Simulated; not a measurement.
# Rh2BaB2, a composed functional: a self-consistent calculation at fixed positions

Program: an electronic-structure code (development build), plane waves with its own PAW datasets. The cell is strained, with displaced atoms. It was generated, and needn't be a real material.

## Input

Lengths are in Å, energies in eV and positions fractional. Keys for the starting density, mixing and convergence are left out.

```yaml
crystal:
  lattice:
    - [0.011227, 3.891054, 0.004731]
    - [3.898096, 0.011227, 0.000774]
    - [1.953549, 1.944344, -5.588718]
  atoms:
    - { symbol: Rh, position: [0.734293, 0.264709, 0.511813], spin: 1.0 }
    - { symbol: Rh, position: [0.267352, 0.757469, 0.514572], spin: 1.0 }
    - { symbol: Ba, position: [0.988619, 0.982725, 0.010351], spin: 0.0 }
    - { symbol: B, position: [0.293983, 0.306411, 0.369504], spin: 0.0 }
    - { symbol: B, position: [0.663468, 0.678907, 0.649875], spin: 0.0 }
kpoints:
  mp_grid: { grid: [3, 3, 2], shift: [0, 0, 0] }
magnetization:
  spin_polarized: true
scf:
  occupations: { method: fermi_dirac, width: 0.0846 }
hamiltonian:
  pseudopotentials: { kind: paw }
  xc:
    exchange: pbe
    correlation: pbe
    exx: { coeff: 0.495, omega: 0.326 }
basis:
  ecutwfc: 420
```

## Result

The hybrid ran on the mesh above. Its free energy and density were then corrected to a 5×5×3 mesh, by adding the change that a PBE run showed between the two meshes.

- Free energy: -19087.8163 eV per cell, -3817.5633 eV per atom (its zero depends on the PAW datasets)
- Valence electrons: 50
- k-points at the start of the run: 10
- Spin: collinear, with every site's spin moment under 0.01 μB

Electrons near each atom are the smooth valence density's integral over a sphere (radii in Å: Rh 1.40, Ba 1.40, B 1.15). The spheres may overlap, only waves up to 11 Å⁻¹ are summed, and the values aren't ionic charges.

| Atom | Electrons |
|---|---|
| Rh 1 | 16.85 |
| Rh 2 | 16.88 |
| Ba 3 | 7.38 |
| B 4 | 2.96 |
| B 5 | 3.07 |

Long-wave Fourier components of the smooth valence density, as its integral over the cell times exp(-iG·r), in electrons:

| h k l | d, Å | Re | Im |
|---|---|---|---|
| 0 0 1 | 5.591 | -25.6 | 2.18 |
| 0 1 0 | 3.681 | 2.73 | 0.48 |
| 0 1 1 | 3.680 | 3.41 | 0.17 |
| 1 0 0 | 3.678 | 0.69 | 0.16 |
| 1 0 1 | 3.672 | 5.89 | -0.34 |
| 0 0 2 | 2.796 | 22.1 | -3.63 |
| 1 1 1 | 2.762 | -14.4 | 3.82 |
| 1 -1 0 | 2.746 | -14.5 | -1.17 |
| 1 0 -1 | 2.695 | 6.56 | 0.90 |
| 0 1 -1 | 2.695 | 5.32 | 0.68 |
| 0 1 2 | 2.693 | 4.71 | -0.20 |
| 1 0 2 | 2.688 | 2.46 | 0.27 |
| 1 1 0 | 2.478 | 18.7 | -1.20 |
| 1 1 2 | 2.474 | 18.3 | -4.21 |

This state isn't known to be the ground state.
